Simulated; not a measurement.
# Au2Al2Br8, PBE: a self-consistent calculation at fixed positions

Program: an electronic-structure code (development build), plane waves with its own PAW datasets. The cell is a known structure type with other elements put in, then strained and with its atoms displaced. It was generated, and needn't be a real material.

## Input

Lengths are in Å, energies in eV and positions fractional. Keys for the starting density, mixing and convergence are left out.

```yaml
crystal:
  lattice:
    - [5.68458, -0.116062, 0.039342]
    - [-0.116062, 5.843599, -0.00892]
    - [0.072784, -0.016502, 10.702333]
  atoms:
    - { symbol: Au, position: [0.502404, 0.492187, 0.501149] }
    - { symbol: Au, position: [0.487566, 0.497244, 0.003271] }
    - { symbol: Al, position: [0.508248, 0.986462, 0.248235] }
    - { symbol: Al, position: [0.994718, 0.510067, 0.743996] }
    - { symbol: Br, position: [0.754369, 0.230681, 0.370668] }
    - { symbol: Br, position: [0.219418, 0.260986, 0.629728] }
    - { symbol: Br, position: [0.246731, 0.761326, 0.377222] }
    - { symbol: Br, position: [0.771808, 0.751445, 0.625794] }
    - { symbol: Br, position: [0.732745, 0.785116, 0.125621] }
    - { symbol: Br, position: [0.223811, 0.716931, 0.87679] }
    - { symbol: Br, position: [0.265514, 0.213925, 0.127864] }
    - { symbol: Br, position: [0.775955, 0.266328, 0.880229] }
kpoints:
  mp_grid: { grid: [3, 3, 2], shift: [0.5, 0.5, 0.0] }
magnetization:
  spin_polarized: false
scf:
  occupations: { method: fermi_dirac }
  lower_state_search: "off"
hamiltonian:
  pseudopotentials: { kind: paw }
  xc: pbe
basis:
  ecutwfc: 420
```

## Result

- Free energy: -49646.5391 eV per cell, -4137.2116 eV per atom (its zero depends on the PAW datasets)
- Energy extrapolated to zero smearing: -49646.5391 eV per cell
- Valence electrons: 100
- k-points at the start of the run: 10
- Spin: not polarised

Electrons near each atom are the smooth valence density's integral over a sphere (radii in Å: Au 1.40, Al 1.40, Br 1.40). The spheres may overlap, only waves up to 11 Å⁻¹ are summed, and the values aren't ionic charges.

| Atom | Electrons |
|---|---|
| Au 1 | 17.95 |
| Au 2 | 18.02 |
| Al 3 | 2.46 |
| Al 4 | 2.47 |
| Br 5 | 6.16 |
| Br 6 | 6.22 |
| Br 7 | 6.15 |
| Br 8 | 6.19 |
| Br 9 | 6.25 |
| Br 10 | 6.27 |
| Br 11 | 6.23 |
| Br 12 | 6.19 |

Long-wave Fourier components of the smooth valence density, as its integral over the cell times exp(-iG·r), in electrons:

| h k l | d, Å | Re | Im |
|---|---|---|---|
| 0 0 1 | 10.701 | 0.25 | -0.46 |
| 0 1 0 | 5.840 | -31.5 | -0.93 |
| 1 0 0 | 5.681 | -30.0 | -0.87 |
| 0 0 2 | 5.351 | 28.5 | -0.99 |
| 0 1 -1 | 5.132 | 0.10 | 6.67 |
| 0 1 1 | 5.121 | -0.04 | -6.39 |
| 1 0 1 | 5.046 | -0.66 | 4.83 |
| 1 0 -1 | 4.989 | -1.08 | -7.41 |
| 1 -1 0 | 4.157 | 26.3 | 1.31 |
| 1 1 0 | 3.993 | 26.2 | 2.48 |
| 0 1 -2 | 3.950 | -28.4 | 0.64 |
| 0 1 2 | 3.940 | -28.2 | -1.86 |
| 1 0 2 | 3.922 | -28.0 | 0.98 |
| 1 -1 1 | 3.890 | -0.63 | 1.75 |

This state isn't known to be the ground state.
